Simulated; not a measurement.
# SrSnHGaO7As2Mg2, r2SCAN: a self-consistent calculation at fixed positions

Program: an electronic-structure code (development build), plane waves with its own PAW datasets. The cell is a stack of two films. It was generated, and needn't be a real material.

## Input

Lengths are in Å, energies in eV and positions fractional. Keys for the starting density, mixing and convergence are left out.

```yaml
crystal:
  lattice:
    - [4.708272, -0.007021, 0.015189]
    - [1.955895, -6.500493, 0.011519]
    - [0.02514, -0.006229, 7.751925]
  atoms:
    - { symbol: Sr, position: [0.505469, 0.865102, 0.245023] }
    - { symbol: Sn, position: [0.219055, 0.452442, 0.184655] }
    - { symbol: H, position: [0.921241, 0.024508, 0.13443] }
    - { symbol: Ga, position: [0.820255, 0.232712, 0.276334] }
    - { symbol: O, position: [0.535481, 0.58604, 0.512629] }
    - { symbol: O, position: [0.959233, 0.132989, 0.50769] }
    - { symbol: O, position: [0.941624, 0.633704, 0.69174] }
    - { symbol: O, position: [0.521039, 0.097812, 0.69405] }
    - { symbol: As, position: [0.334872, 0.10204, 0.887982] }
    - { symbol: As, position: [0.144585, 0.628666, 0.876712] }
    - { symbol: O, position: [0.009036, 0.271295, 0.883655] }
    - { symbol: O, position: [0.466, 0.455547, 0.884373] }
    - { symbol: O, position: [0.223791, 0.85929, 0.886578] }
    - { symbol: Mg, position: [0.742723, 0.351748, 0.660252] }
    - { symbol: Mg, position: [0.729152, 0.871674, 0.539277] }
kpoints:
  mp_grid: { grid: [4, 3, 3], shift: [0.0, 0.5, 0.5] }
magnetization:
  spin_polarized: false
scf:
  occupations: { method: fermi_dirac, width: 0.0254 }
  lower_state_search: "off"
hamiltonian:
  pseudopotentials: { kind: paw }
  xc: r2scan
basis:
  ecutwfc: 500
```

## Result

- Free energy: -30960.0088 eV per cell, -2064.0006 eV per atom (its zero depends on the PAW datasets)
- Energy extrapolated to zero smearing: -30960.0030 eV per cell
- Valence electrons: 130
- k-points at the start of the run: 19
- Spin: not polarised

Electrons near each atom are the smooth valence density's integral over a sphere (radii in Å: Sr 1.40, Sn 1.40, H 0.66, Ga 1.40, O 0.95, As 1.40, Mg 1.40). The spheres may overlap, only waves up to 11 Å⁻¹ are summed, and the values aren't ionic charges.

| Atom | Electrons |
|---|---|
| Sr 1 | 8.01 |
| Sn 2 | 12.13 |
| H 3 | 0.63 |
| Ga 4 | 12.12 |
| O 5 | 5.51 |
| O 6 | 5.61 |
| O 7 | 5.76 |
| O 8 | 5.80 |
| As 9 | 15.71 |
| As 10 | 16.15 |
| O 11 | 5.86 |
| O 12 | 5.86 |
| O 13 | 5.85 |
| Mg 14 | 9.53 |
| Mg 15 | 9.22 |

Long-wave Fourier components of the smooth valence density, as its integral over the cell times exp(-iG·r), in electrons:

| h k l | d, Å | Re | Im |
|---|---|---|---|
| 0 0 1 | 7.752 | 7.79 | 19.3 |
| 0 1 0 | 6.498 | -4.71 | -11.8 |
| 0 1 1 | 4.984 | -11.1 | -2.30 |
| 0 1 -1 | 4.976 | -1.06 | -1.91 |
| 1 0 0 | 4.506 | 1.22 | -5.04 |
| 1 1 0 | 4.338 | 0.55 | 2.70 |
| 1 0 1 | 3.906 | 9.37 | -38.6 |
| 1 0 -1 | 3.886 | -3.52 | -38.6 |
| 0 0 2 | 3.876 | -12.0 | 13.6 |
| 1 1 1 | 3.796 | -9.87 | 1.52 |
| 1 1 -1 | 3.775 | -2.88 | 12.7 |
| 0 1 2 | 3.331 | 7.30 | 17.2 |
| 0 1 -2 | 3.326 | 7.20 | 5.80 |
| 1 -1 0 | 3.284 | -18.2 | 9.62 |

This state isn't known to be the ground state.
